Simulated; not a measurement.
# O4Li4H8, a composed functional: a self-consistent calculation at fixed positions

Program: an electronic-structure code (development build), plane waves with its own PAW datasets. The cell is a known structure type with other elements put in, at an estimated volume. It was generated, and needn't be a real material.

## Input

Lengths are in Å, energies in eV and positions fractional. Keys for the starting density, mixing and convergence are left out.

```yaml
crystal:
  lattice:
    - [0.0, 4.957707, 0.0]
    - [4.957707, 0.0, 0.0]
    - [2.478853, 2.478853, -5.026521]
  atoms:
    - { symbol: O, position: [0.641, 0.653, 0.226] }
    - { symbol: O, position: [0.347, 0.867, 0.774] }
    - { symbol: O, position: [0.133, 0.121, 0.226] }
    - { symbol: O, position: [0.879, 0.359, 0.774] }
    - { symbol: Li, position: [0.503, 0.003, 0.994] }
    - { symbol: Li, position: [0.997, 0.497, 0.006] }
    - { symbol: H, position: [0.512458, 0.48672, 0.237793] }
    - { symbol: H, position: [0.51328, 0.750251, 0.762207] }
    - { symbol: H, position: [0.249749, 0.275487, 0.237793] }
    - { symbol: H, position: [0.724513, 0.487542, 0.762207] }
    - { symbol: H, position: [0.623865, 0.565042, 0.411055] }
    - { symbol: H, position: [0.434958, 0.034921, 0.588945] }
    - { symbol: H, position: [0.965079, 0.023903, 0.411055] }
    - { symbol: H, position: [0.976097, 0.376135, 0.588945] }
    - { symbol: Li, position: [0.0, 0.0, 0.0] }
    - { symbol: Li, position: [0.25, 0.75, 0.5] }
kpoints:
  mp_grid: { grid: [4, 4, 4], shift: [0.0, 0.0, 0.5] }
magnetization:
  spin_polarized: false
scf:
  occupations: { method: fermi_dirac, width: 0.0633 }
  lower_state_search: "off"
hamiltonian:
  pseudopotentials: { kind: paw }
  xc: { exchange: pbe, correlation: lda }
basis:
  ecutwfc: 420
```

## Result

- Free energy: -3260.8509 eV per cell, -203.8032 eV per atom (its zero depends on the PAW datasets)
- Energy extrapolated to zero smearing: -3260.8422 eV per cell
- Valence electrons: 44
- k-points at the start of the run: 12
- Spin: not polarised

Electrons near each atom are the smooth valence density's integral over a sphere (radii in Å: O 0.95, Li 1.40, H 0.66). The spheres may overlap, only waves up to 11 Å⁻¹ are summed, and the values aren't ionic charges.

| Atom | Electrons |
|---|---|
| O 1 | 6.02 |
| O 2 | 6.02 |
| O 3 | 6.02 |
| O 4 | 6.02 |
| Li 5 | 3.11 |
| Li 6 | 3.11 |
| H 7 | 1.00 |
| H 8 | 1.00 |
| H 9 | 1.00 |
| H 10 | 1.00 |
| H 11 | 0.98 |
| H 12 | 0.98 |
| H 13 | 0.98 |
| H 14 | 0.98 |
| Li 15 | 3.32 |
| Li 16 | 2.94 |

Long-wave Fourier components of the smooth valence density, as its integral over the cell times exp(-iG·r), in electrons:

| h k l | d, Å | Re | Im |
|---|---|---|---|
| 0 0 1 | 5.027 | 5.44 | 0.00 |
| 0 1 0 | 4.446 | 1.80 | 2.05 |
| 0 1 1 | 4.446 | 1.80 | -2.05 |
| 1 0 0 | 4.446 | 1.80 | -2.05 |
| 1 0 1 | 4.446 | 1.80 | 2.05 |
| 1 1 1 | 3.506 | -2.23 | 0.00 |
| 1 -1 0 | 3.506 | -2.23 | 0.00 |
| 1 1 0 | 2.875 | -0.11 | -19.0 |
| 1 -1 1 | 2.875 | -0.11 | -19.0 |
| 1 -1 -1 | 2.875 | -0.11 | 19.0 |
| 1 1 2 | 2.875 | -0.11 | 19.0 |
| 0 1 -1 | 2.776 | 1.91 | -1.26 |
| 1 0 2 | 2.776 | 1.91 | -1.26 |
| 1 0 -1 | 2.776 | 1.91 | 1.26 |

This state isn't known to be the ground state.
